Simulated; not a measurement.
# S7KP2Te, PBE: a self-consistent calculation at fixed positions

Program: an electronic-structure code (development build), plane waves with its own PAW datasets. The cell is a known structure type with other elements put in, at an estimated volume. It was generated, and needn't be a real material.

## Input

Lengths are in Å, energies in eV and positions fractional. Keys for the starting density, mixing and convergence are left out.

```yaml
crystal:
  lattice:
    - [4.48216, 5.105983, 0.0]
    - [4.48216, -5.105983, 0.0]
    - [1.001538, 0.0, -6.391337]
  atoms:
    - { symbol: S, position: [0.7083, 0.6281, 0.296] }
    - { symbol: S, position: [0.3719, 0.2917, 0.704] }
    - { symbol: S, position: [0.8905, 0.5137, 0.824] }
    - { symbol: S, position: [0.4863, 0.1095, 0.176] }
    - { symbol: K, position: [0.916, 0.084, 0.5] }
    - { symbol: P, position: [0.9627, 0.6395, 0.0868] }
    - { symbol: P, position: [0.3605, 0.0373, 0.9132] }
    - { symbol: Te, position: [0.5, 0.5, 0.0] }
    - { symbol: S, position: [0.0375, 0.9625, 0.0] }
    - { symbol: S, position: [0.1772, 0.5294, 0.2538] }
    - { symbol: S, position: [0.4706, 0.8228, 0.7462] }
kpoints:
  mp_grid: { grid: [3, 3, 3], shift: [0.5, 0.5, 0.0] }
magnetization:
  spin_polarized: false
scf:
  occupations: { method: fermi_dirac }
  lower_state_search: "off"
hamiltonian:
  pseudopotentials: { kind: paw }
  xc: pbe
total_charge: 1
basis:
  ecutwfc: 420
```

## Result

- Free energy: -16351.8789 eV per cell, -1486.5344 eV per atom (its zero depends on the PAW datasets)
- Energy extrapolated to zero smearing: -16351.8789 eV per cell
- Valence electrons: 76
- k-points at the start of the run: 10
- Spin: not polarised

Electrons near each atom are the smooth valence density's integral over a sphere (radii in Å: S 1.32, K 1.40, P 1.39, Te 1.40). The spheres may overlap, only waves up to 11 Å⁻¹ are summed, and the values aren't ionic charges.

| Atom | Electrons |
|---|---|
| S 1 | 5.33 |
| S 2 | 5.33 |
| S 3 | 5.32 |
| S 4 | 5.32 |
| K 5 | 7.77 |
| P 6 | 5.30 |
| P 7 | 5.30 |
| Te 8 | 13.82 |
| S 9 | 5.36 |
| S 10 | 5.33 |
| S 11 | 5.33 |

Long-wave Fourier components of the smooth valence density, as its integral over the cell times exp(-iG·r), in electrons:

| h k l | d, Å | Re | Im |
|---|---|---|---|
| 0 1 0 | 6.691 | -9.69 | 0.86 |
| 1 0 0 | 6.691 | -9.69 | -0.86 |
| 0 0 1 | 6.391 | 19.1 | 0.00 |
| 1 -1 0 | 5.106 | 13.1 | -5.38 |
| 0 1 1 | 4.918 | -9.72 | 8.76 |
| 1 0 1 | 4.918 | -9.72 | -8.76 |
| 1 1 0 | 4.428 | 4.59 | 0.00 |
| 0 1 -1 | 4.373 | -14.5 | 1.16 |
| 1 0 -1 | 4.373 | -14.5 | -1.16 |
| 1 -1 1 | 3.989 | 5.46 | -12.5 |
| 1 -1 -1 | 3.989 | 5.46 | -12.5 |
| 1 1 1 | 3.936 | 9.82 | 0.00 |
| 1 1 -1 | 3.402 | -1.62 | 0.00 |
| 0 2 0 | 3.345 | 18.6 | -9.90 |

This state isn't known to be the ground state.
